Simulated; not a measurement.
# Co2Y2Si2, PBE: a self-consistent calculation at fixed positions

Program: an electronic-structure code (development build), plane waves with its own PAW datasets. The cell is a known structure type with other elements put in, then strained and with its atoms displaced. It was generated, and needn't be a real material.

## Input

Lengths are in Å, energies in eV and positions fractional. Keys for the starting density, mixing and convergence are left out.

```yaml
crystal:
  lattice:
    - [4.0464, -0.030677, -0.044479]
    - [-2.049767, 3.423482, -0.023668]
    - [-0.079884, -0.095203, 7.338539]
  atoms:
    - { symbol: Co, position: [0.27455, 0.625482, 0.243461] }
    - { symbol: Co, position: [0.64444, 0.352548, 0.747174] }
    - { symbol: "Y", position: [0.071831, 0.010875, 0.986355] }
    - { symbol: "Y", position: [0.989376, 0.962722, 0.505535] }
    - { symbol: Si, position: [0.357139, 0.666693, 0.771215] }
    - { symbol: Si, position: [0.653581, 0.305127, 0.236012] }
kpoints:
  mp_grid: { grid: [5, 5, 3], shift: [0.5, 0.5, 0.0] }
magnetization:
  spin_polarized: false
scf:
  occupations: { method: fermi_dirac, width: 0.0168 }
  lower_state_search: "off"
hamiltonian:
  pseudopotentials: { kind: paw }
  xc: pbe
basis:
  ecutwfc: 420
```

## Result

- Free energy: -19224.1510 eV per cell, -3204.0252 eV per atom (its zero depends on the PAW datasets)
- Energy extrapolated to zero smearing: -19224.1484 eV per cell
- Valence electrons: 64
- k-points at the start of the run: 38
- Spin: not polarised

Electrons near each atom are the smooth valence density's integral over a sphere (radii in Å: Co 1.39, Y 1.40, Si 1.40). The spheres may overlap, only waves up to 11 Å⁻¹ are summed, and the values aren't ionic charges.

| Atom | Electrons |
|---|---|
| Co 1 | 17.01 |
| Co 2 | 17.11 |
| Y 3 | 9.13 |
| Y 4 | 8.96 |
| Si 5 | 3.84 |
| Si 6 | 3.75 |

Long-wave Fourier components of the smooth valence density, as its integral over the cell times exp(-iG·r), in electrons:

| h k l | d, Å | Re | Im |
|---|---|---|---|
| 0 0 1 | 7.335 | 1.10 | 1.15 |
| 0 0 2 | 3.668 | -18.3 | -0.80 |
| 1 -1 0 | 3.503 | -1.15 | -5.41 |
| 1 0 0 | 3.455 | -0.58 | -4.98 |
| 0 1 0 | 3.407 | -6.89 | -0.32 |
| 1 -1 -1 | 3.168 | -21.7 | -5.76 |
| 1 0 -1 | 3.165 | 20.2 | 1.95 |
| 1 -1 1 | 3.154 | 20.3 | 4.86 |
| 0 1 -1 | 3.122 | -17.4 | -2.85 |
| 1 0 1 | 3.087 | -21.3 | -8.95 |
| 0 1 1 | 3.059 | 17.0 | 0.75 |
| 1 0 -2 | 2.557 | 17.7 | -0.03 |
| 1 -1 -2 | 2.540 | 18.0 | -1.42 |
| 0 1 -2 | 2.530 | 23.4 | 0.52 |

This state isn't known to be the ground state.
